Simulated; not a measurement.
# Bi2K2S4, a composed functional: a self-consistent calculation at fixed positions

Program: an electronic-structure code (development build), plane waves with its own PAW datasets. The cell is disordered. It was generated, and needn't be a real material.

## Input

Lengths are in Å, energies in eV and positions fractional. Keys for the starting density, mixing and convergence are left out.

```yaml
crystal:
  lattice:
    - [6.759058, -1.27191, 1.668141]
    - [-0.39708, 4.734975, -0.34791]
    - [-0.31651, -0.505194, 7.347762]
  atoms:
    - { symbol: Bi, position: [0.777308, 0.756472, 0.743623] }
    - { symbol: Bi, position: [0.079281, 0.045225, 0.378078] }
    - { symbol: K, position: [0.282067, 0.703426, 0.965692] }
    - { symbol: K, position: [0.525919, 0.120686, 0.53336] }
    - { symbol: S, position: [0.846906, 0.317554, 0.929819] }
    - { symbol: S, position: [0.132046, 0.603575, 0.573937] }
    - { symbol: S, position: [0.689993, 0.879598, 0.129295] }
    - { symbol: S, position: [0.510894, 0.332801, 0.128921] }
kpoints:
  mp_grid: { grid: [3, 4, 3], shift: [0.0, 0.0, 0.0] }
magnetization:
  spin_polarized: false
scf:
  occupations: { method: gaussian, width: 0.0167 }
  lower_state_search: "off"
hamiltonian:
  pseudopotentials: { kind: paw }
  xc: { exchange: pbe, correlation: lyp }
basis:
  ecutwfc: 420
```

## Result

- Free energy: -31452.9497 eV per cell, -3931.6187 eV per atom (its zero depends on the PAW datasets)
- Energy extrapolated to zero smearing: -31452.9493 eV per cell
- Valence electrons: 72
- k-points at the start of the run: 19
- Spin: not polarised

Electrons near each atom are the smooth valence density's integral over a sphere (radii in Å: Bi 1.40, K 1.40, S 1.32). The spheres may overlap, only waves up to 11 Å⁻¹ are summed, and the values aren't ionic charges.

| Atom | Electrons |
|---|---|
| Bi 1 | 12.78 |
| Bi 2 | 12.73 |
| K 3 | 7.86 |
| K 4 | 7.85 |
| S 5 | 5.17 |
| S 6 | 5.21 |
| S 7 | 5.14 |
| S 8 | 5.12 |

Long-wave Fourier components of the smooth valence density, as the integral over the cell of the density times exp(-iG·r), in electrons:

| h k l | d, Å | Re | Im |
|---|---|---|---|
| 0 0 1 | 7.187 | -2.71 | 4.23 |
| 1 0 0 | 6.696 | 3.77 | 5.74 |
| 1 0 1 | 5.399 | -18.1 | 5.78 |
| 0 1 0 | 4.563 | 9.77 | 7.72 |
| 1 0 -1 | 4.517 | 4.04 | 4.49 |
| 1 -1 0 | 4.318 | 5.21 | -2.55 |
| 1 -1 1 | 4.068 | -6.50 | 3.30 |
| 0 1 -1 | 4.011 | 1.20 | 14.4 |
| 0 1 1 | 3.711 | -22.7 | -2.24 |
| 0 0 2 | 3.594 | 5.50 | 1.75 |
| 1 0 2 | 3.429 | 2.27 | 0.32 |
| 1 -1 -1 | 3.418 | -4.58 | 11.0 |
| 1 1 0 | 3.390 | 0.06 | 5.09 |
| 2 0 0 | 3.348 | -3.74 | -6.60 |

This state isn't known to be the ground state.
